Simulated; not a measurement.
# BeY2, PBEsol: a self-consistent calculation at fixed positions

Program: an electronic-structure code (development build), plane waves with its own PAW datasets. The cell is a known structure type with other elements put in, at an estimated volume. It was generated, and needn't be a real material.

## Input

Lengths are in Å, energies in eV and positions fractional. Keys for the starting density, mixing and convergence are left out.

```yaml
crystal:
  lattice:
    - [0.0, 3.21304, 3.21304]
    - [3.21304, 0.0, 3.21304]
    - [3.21304, 3.21304, 0.0]
  atoms:
    - { symbol: Be, position: [0.0, 0.0, 0.0] }
    - { symbol: "Y", position: [0.25, 0.25, 0.25] }
    - { symbol: "Y", position: [0.75, 0.75, 0.75] }
kpoints:
  mp_grid: { grid: [5, 5, 5], shift: [0.0, 0.0, 0.0] }
magnetization:
  spin_polarized: false
scf:
  occupations: { method: cold, width: 0.0114 }
  lower_state_search: "off"
hamiltonian:
  pseudopotentials: { kind: paw }
  xc: pbesol
basis:
  ecutwfc: 420
```

## Result

- Free energy: -7679.4360 eV per cell, -2559.8120 eV per atom (its zero depends on the PAW datasets)
- Energy extrapolated to zero smearing: -7679.4361 eV per cell
- Valence electrons: 24
- k-points at the start of the run: 10
- Spin: not polarised

Electrons near each atom are the smooth valence density's integral over a sphere (radii in Å: Be 1.31, Y 1.40). The spheres may overlap, only waves up to 11 Å⁻¹ are summed, and the values aren't ionic charges.

| Atom | Electrons |
|---|---|
| Be 1 | 2.02 |
| Y 2 | 9.02 |
| Y 3 | 9.02 |

Long-wave Fourier components of the smooth valence density, as its integral over the cell times exp(-iG·r), in electrons:

| h k l | d, Å | Re | Im |
|---|---|---|---|
| 0 0 1 | 3.710 | 0.99 | 0.00 |
| 0 1 0 | 3.710 | 0.99 | 0.00 |
| 1 0 0 | 3.710 | 0.99 | 0.00 |
| 1 1 1 | 3.710 | 0.99 | 0.00 |
| 0 1 1 | 3.213 | -10.4 | 0.00 |
| 1 0 1 | 3.213 | -10.4 | 0.00 |
| 1 1 0 | 3.213 | -10.4 | 0.00 |
| 0 1 -1 | 2.272 | 7.38 | 0.00 |
| 1 0 -1 | 2.272 | 7.38 | 0.00 |
| 1 1 2 | 2.272 | 7.38 | 0.00 |
| 1 2 1 | 2.272 | 7.38 | 0.00 |
| 1 -1 0 | 2.272 | 7.38 | 0.00 |
| 2 1 1 | 2.272 | 7.38 | 0.00 |
| 0 1 2 | 1.938 | -0.07 | 0.00 |

This state isn't known to be the ground state.
